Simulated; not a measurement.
# Cl6Rb2Ti, LDA +U: a self-consistent calculation at fixed positions

Program: an electronic-structure code (development build), plane waves with its own PAW datasets. The cell is a known structure type with other elements put in, then strained and with its atoms displaced. It was generated, and needn't be a real material.

## Input

Lengths are in Å, energies in eV and positions fractional. Keys for the starting density, mixing and convergence are left out.

```yaml
crystal:
  lattice:
    - [0.079938, 4.940422, 4.936359]
    - [5.04351, 0.044156, 4.972141]
    - [5.034343, 4.967038, 0.053323]
  atoms:
    - { symbol: Cl, position: [0.766999, 0.23315, 0.233664] }
    - { symbol: Cl, position: [0.246219, 0.770241, 0.20801] }
    - { symbol: Cl, position: [0.241229, 0.762726, 0.761083] }
    - { symbol: Cl, position: [0.748311, 0.242959, 0.782349] }
    - { symbol: Cl, position: [0.225162, 0.247386, 0.772923] }
    - { symbol: Cl, position: [0.736205, 0.760162, 0.271717] }
    - { symbol: Rb, position: [0.203859, 0.241041, 0.286818] }
    - { symbol: Rb, position: [0.753365, 0.727063, 0.751521] }
    - { symbol: Ti, position: [0.008182, 0.002998, 0.987302] }
kpoints:
  mp_grid: { grid: [3, 3, 3], shift: [0.0, 0.5, 0.0] }
magnetization:
  spin_polarized: false
scf:
  occupations: { method: fermi_dirac }
hamiltonian:
  pseudopotentials: { kind: paw }
  xc: lda
  hubbard:
    projectors: all-electron-ortho-atomic
    sites: [{ species: Ti, l: d, u: 3.01, j: 0.49 }]
    double_counting: amf
basis:
  ecutwfc: 420
```

## Result

- Free energy: -15072.5194 eV per cell, -1674.7244 eV per atom (its zero depends on the PAW datasets)
- Energy extrapolated to zero smearing: -15072.5193 eV per cell
- Valence electrons: 72
- k-points at the start of the run: 14
- Spin: not polarised

Electrons near each atom are the smooth valence density's integral over a sphere (radii in Å: Cl 1.28, Rb 1.40, Ti 1.40). The spheres may overlap, only waves up to 11 Å⁻¹ are summed, and the values aren't ionic charges.

| Atom | Electrons |
|---|---|
| Cl 1 | 6.20 |
| Cl 2 | 6.22 |
| Cl 3 | 6.19 |
| Cl 4 | 6.21 |
| Cl 5 | 6.21 |
| Cl 6 | 6.15 |
| Rb 7 | 7.43 |
| Rb 8 | 7.43 |
| Ti 9 | 11.16 |

Eigenvalues of the Hubbard occupation matrices (for one spin):

- Ti 9 3d: 0.18 0.18 0.18 0.36 0.37

Long-wave Fourier components of the smooth valence density, as its integral over the cell times exp(-iG·r), in electrons:

| h k l | d, Å | Re | Im |
|---|---|---|---|
| 1 1 1 | 5.786 | 13.8 | 0.10 |
| 0 1 0 | 5.718 | 11.9 | -0.27 |
| 0 0 1 | 5.704 | 12.2 | 0.97 |
| 1 0 0 | 5.664 | 13.5 | -0.09 |
| 0 1 1 | 4.998 | 7.62 | -1.40 |
| 1 0 1 | 4.931 | 7.94 | -0.72 |
| 1 1 0 | 4.927 | 7.96 | -5.14 |
| 1 2 1 | 3.541 | 9.38 | 2.18 |
| 1 1 2 | 3.535 | 9.99 | -1.35 |
| 2 1 1 | 3.491 | 9.11 | 1.01 |
| 1 -1 0 | 3.486 | 9.22 | 1.11 |
| 0 1 -1 | 3.480 | 9.55 | 0.92 |
| 1 0 -1 | 3.478 | 8.79 | -0.61 |
| 1 2 2 | 3.034 | 6.77 | 0.14 |

This state isn't known to be the ground state.
